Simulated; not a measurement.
# CF4Ba2Zn2S2O2, r2SCAN: a self-consistent calculation at fixed positions

Program: an electronic-structure code (development build), plane waves with its own PAW datasets. The cell is a stack of two films. It was generated, and needn't be a real material.

## Input

Lengths are in Å, energies in eV and positions fractional. Keys for the starting density, mixing and convergence are left out.

```yaml
crystal:
  lattice:
    - [6.31017, -0.195941, -0.089196]
    - [-0.123148, 4.294674, 0.174603]
    - [-0.116403, 0.362555, 8.857142]
  atoms:
    - { symbol: C, position: [0.295483, 0.275283, 0.185239] }
    - { symbol: F, position: [0.791272, 0.718722, 0.098015] }
    - { symbol: F, position: [0.469289, 0.375646, 0.088122] }
    - { symbol: F, position: [0.294878, 0.924712, 0.184916] }
    - { symbol: F, position: [0.126143, 0.383369, 0.090444] }
    - { symbol: Ba, position: [0.111404, 0.724212, 0.381817] }
    - { symbol: Ba, position: [0.615622, 0.223573, 0.745086] }
    - { symbol: Zn, position: [0.112386, 0.722909, 0.756578] }
    - { symbol: Zn, position: [0.614993, 0.227364, 0.371316] }
    - { symbol: S, position: [0.116936, 0.226285, 0.636605] }
    - { symbol: S, position: [0.608857, 0.720827, 0.492201] }
    - { symbol: O, position: [0.365941, 0.720389, 0.880205] }
    - { symbol: O, position: [0.864035, 0.724457, 0.882829] }
kpoints:
  mp_grid: { grid: [3, 4, 2], shift: [0.0, 0.5, 0.0] }
magnetization:
  spin_polarized: false
scf:
  occupations: { method: fermi_dirac }
  lower_state_search: "off"
hamiltonian:
  pseudopotentials: { kind: paw }
  xc: r2scan
basis:
  ecutwfc: 500
```

## Result

- Free energy: -25017.6193 eV per cell, -1924.4323 eV per atom (its zero depends on the PAW datasets)
- Energy extrapolated to zero smearing: -25017.5052 eV per cell
- Valence electrons: 100
- k-points at the start of the run: 12
- Spin: not polarised

Electrons near each atom are the smooth valence density's integral over a sphere (radii in Å: C 1.06, F 0.96, Ba 1.40, Zn 1.40, S 1.32, O 0.95). The spheres may overlap, only waves up to 11 Å⁻¹ are summed, and the values aren't ionic charges.

| Atom | Electrons |
|---|---|
| C 1 | 4.44 |
| F 2 | 6.53 |
| F 3 | 6.77 |
| F 4 | 6.82 |
| F 5 | 6.78 |
| Ba 6 | 7.45 |
| Ba 7 | 7.34 |
| Zn 8 | 11.66 |
| Zn 9 | 10.95 |
| S 10 | 5.37 |
| S 11 | 5.34 |
| O 12 | 5.47 |
| O 13 | 5.40 |

Long-wave Fourier components of the smooth valence density, as its integral over the cell times exp(-iG·r), in electrons:

| h k l | d, Å | Re | Im |
|---|---|---|---|
| 0 0 1 | 8.833 | 7.15 | -2.93 |
| 1 0 0 | 6.301 | -2.90 | -9.08 |
| 1 0 -1 | 5.188 | 3.12 | -16.3 |
| 1 0 1 | 5.073 | 1.22 | 4.15 |
| 0 0 2 | 4.417 | -9.68 | -0.91 |
| 0 1 0 | 4.278 | -7.39 | 8.24 |
| 0 1 1 | 3.978 | -20.0 | 6.54 |
| 0 1 -1 | 3.735 | 4.73 | 8.68 |
| 1 0 -2 | 3.658 | 5.46 | 14.2 |
| 1 -1 0 | 3.639 | -7.06 | -17.5 |
| 1 0 2 | 3.577 | -14.2 | 6.28 |
| 1 -1 -1 | 3.466 | 13.7 | 6.15 |
| 1 1 0 | 3.448 | 1.22 | 17.7 |
| 1 -1 1 | 3.272 | 6.61 | -4.31 |

This state isn't known to be the ground state.
